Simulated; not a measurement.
# CaOBi, r2SCAN: a self-consistent calculation at fixed positions

Program: an electronic-structure code (development build), plane waves with its own PAW datasets. The cell is a known structure type with other elements put in, then strained and with its atoms displaced. It was generated, and needn't be a real material.

## Input

Lengths are in Å, energies in eV and positions fractional. Keys for the starting density, mixing and convergence are left out.

```yaml
crystal:
  lattice:
    - [-0.064501, 3.233463, 3.297562]
    - [3.193534, -0.002335, 3.235395]
    - [3.261115, 3.238877, -0.069915]
  atoms:
    - { symbol: Ca, position: [0.0092, 0.996373, 0.993436] }
    - { symbol: O, position: [0.251771, 0.231568, 0.243625] }
    - { symbol: Bi, position: [0.488575, 0.498182, 0.509791] }
kpoints:
  mp_grid: { grid: [5, 5, 5], shift: [0.5, 0.5, 0.0] }
magnetization:
  spin_polarized: false
scf:
  occupations: { method: fermi_dirac }
  lower_state_search: "off"
hamiltonian:
  pseudopotentials: { kind: paw }
  xc: r2scan
basis:
  ecutwfc: 500
```

## Result

- Free energy: -14800.7204 eV per cell, -4933.5735 eV per atom (its zero depends on the PAW datasets)
- Energy extrapolated to zero smearing: -14800.6803 eV per cell
- Valence electrons: 31
- k-points at the start of the run: 63
- Spin: not polarised

Electrons near each atom are the smooth valence density's integral over a sphere (radii in Å: Ca 1.40, O 0.95, Bi 1.40). The spheres may overlap, only waves up to 11 Å⁻¹ are summed, and the values aren't ionic charges.

| Atom | Electrons |
|---|---|
| Ca 1 | 8.37 |
| O 2 | 5.44 |
| Bi 3 | 12.78 |

Long-wave Fourier components of the smooth valence density, as its integral over the cell times exp(-iG·r), in electrons:

| h k l | d, Å | Re | Im |
|---|---|---|---|
| 0 0 1 | 3.825 | -3.00 | -4.19 |
| 1 0 0 | 3.816 | -3.20 | -6.16 |
| 0 1 0 | 3.722 | -2.57 | -4.95 |
| 1 1 1 | 3.719 | -3.80 | 4.79 |
| 1 1 0 | 3.299 | 9.86 | 0.00 |
| 0 1 1 | 3.258 | 9.75 | -0.83 |
| 1 0 1 | 3.237 | 9.65 | -0.15 |
| 1 0 -1 | 2.366 | 13.8 | 0.13 |
| 0 1 -1 | 2.313 | 13.6 | 0.61 |
| 2 1 1 | 2.308 | 13.4 | 0.77 |
| 1 1 2 | 2.297 | 13.3 | 0.65 |
| 1 -1 0 | 2.295 | 13.3 | -0.48 |
| 1 2 1 | 2.273 | 13.1 | 1.23 |
| 1 1 -1 | 2.008 | -0.57 | -3.86 |

This state isn't known to be the ground state.
